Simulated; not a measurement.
# H4Sb2F8Cs2, LDA: a self-consistent calculation at fixed positions

Program: an electronic-structure code (development build), plane waves with its own PAW datasets. The cell is a known structure type with other elements put in, then strained and with its atoms displaced. It was generated, and needn't be a real material.

## Input

Lengths are in Å, energies in eV and positions fractional. Keys for the starting density, mixing and convergence are left out.

```yaml
crystal:
  lattice:
    - [8.568034, -0.30085, 0.172739]
    - [-0.242476, 6.977936, -0.02866]
    - [-1.50993, 0.035667, 5.010061]
  atoms:
    - { symbol: H, position: [0.364752, 0.754786, 0.186416] }
    - { symbol: H, position: [0.666253, 0.24069, 0.850626] }
    - { symbol: Sb, position: [0.246898, 0.751112, 0.524321] }
    - { symbol: Sb, position: [0.760144, 0.267524, 0.468058] }
    - { symbol: H, position: [0.010975, 0.507234, 0.49172] }
    - { symbol: H, position: [0.019266, 0.980984, 0.511136] }
    - { symbol: F, position: [0.330451, 0.753385, 0.841965] }
    - { symbol: F, position: [0.67256, 0.248114, 0.151588] }
    - { symbol: F, position: [0.383731, 0.753622, 0.369212] }
    - { symbol: F, position: [0.60363, 0.244343, 0.629399] }
    - { symbol: Cs, position: [0.258483, 0.257293, 0.032105] }
    - { symbol: Cs, position: [0.723857, 0.751191, 0.98435] }
    - { symbol: F, position: [0.117166, 0.930127, 0.395553] }
    - { symbol: F, position: [0.877625, 0.442625, 0.63262] }
    - { symbol: F, position: [0.120024, 0.53716, 0.419533] }
    - { symbol: F, position: [0.866944, 0.028548, 0.570966] }
kpoints:
  mp_grid: { grid: [3, 3, 4], shift: [0.5, 0.0, 0.5] }
magnetization:
  spin_polarized: false
scf:
  occupations: { method: gaussian, width: 0.0171 }
  lower_state_search: "off"
hamiltonian:
  pseudopotentials: { kind: paw }
  xc: lda
basis:
  ecutwfc: 420
```

## Result

- Free energy: -30068.7139 eV per cell, -1879.2946 eV per atom (its zero depends on the PAW datasets)
- Energy extrapolated to zero smearing: -30068.7133 eV per cell
- Valence electrons: 108
- k-points at the start of the run: 18
- Spin: not polarised

Electrons near each atom are the smooth valence density's integral over a sphere (radii in Å: H 0.66, Sb 1.40, F 0.96, Cs 1.40). The spheres may overlap, only waves up to 11 Å⁻¹ are summed, and the values aren't ionic charges.

| Atom | Electrons |
|---|---|
| H 1 | 1.13 |
| H 2 | 0.68 |
| Sb 3 | 16.67 |
| Sb 4 | 16.05 |
| H 5 | 0.71 |
| H 6 | 0.57 |
| F 7 | 6.97 |
| F 8 | 6.97 |
| F 9 | 7.17 |
| F 10 | 6.88 |
| Cs 11 | 6.67 |
| Cs 12 | 6.67 |
| F 13 | 6.89 |
| F 14 | 6.97 |
| F 15 | 6.89 |
| F 16 | 6.71 |

Long-wave Fourier components of the smooth valence density, as its integral over the cell times exp(-iG·r), in electrons:

| h k l | d, Å | Re | Im |
|---|---|---|---|
| 1 0 0 | 8.239 | 2.78 | 0.11 |
| 0 1 0 | 6.965 | -1.02 | 0.95 |
| 1 -1 0 | 5.510 | -39.1 | 0.00 |
| 1 1 0 | 5.147 | 37.2 | -0.45 |
| 0 0 1 | 5.039 | -34.8 | -0.48 |
| 1 0 -1 | 4.930 | -10.3 | 1.01 |
| 2 0 0 | 4.119 | -33.7 | 0.17 |
| 0 1 -1 | 4.095 | 1.15 | 0.23 |
| 1 -1 -1 | 4.092 | 32.7 | 2.02 |
| 0 1 1 | 4.071 | -1.15 | -2.72 |
| 1 1 -1 | 3.959 | -33.2 | 0.34 |
| 1 0 1 | 3.861 | -18.8 | 0.47 |
| 2 0 -1 | 3.717 | 16.6 | -2.25 |
| 2 -1 0 | 3.658 | 12.3 | 0.40 |

This state isn't known to be the ground state.
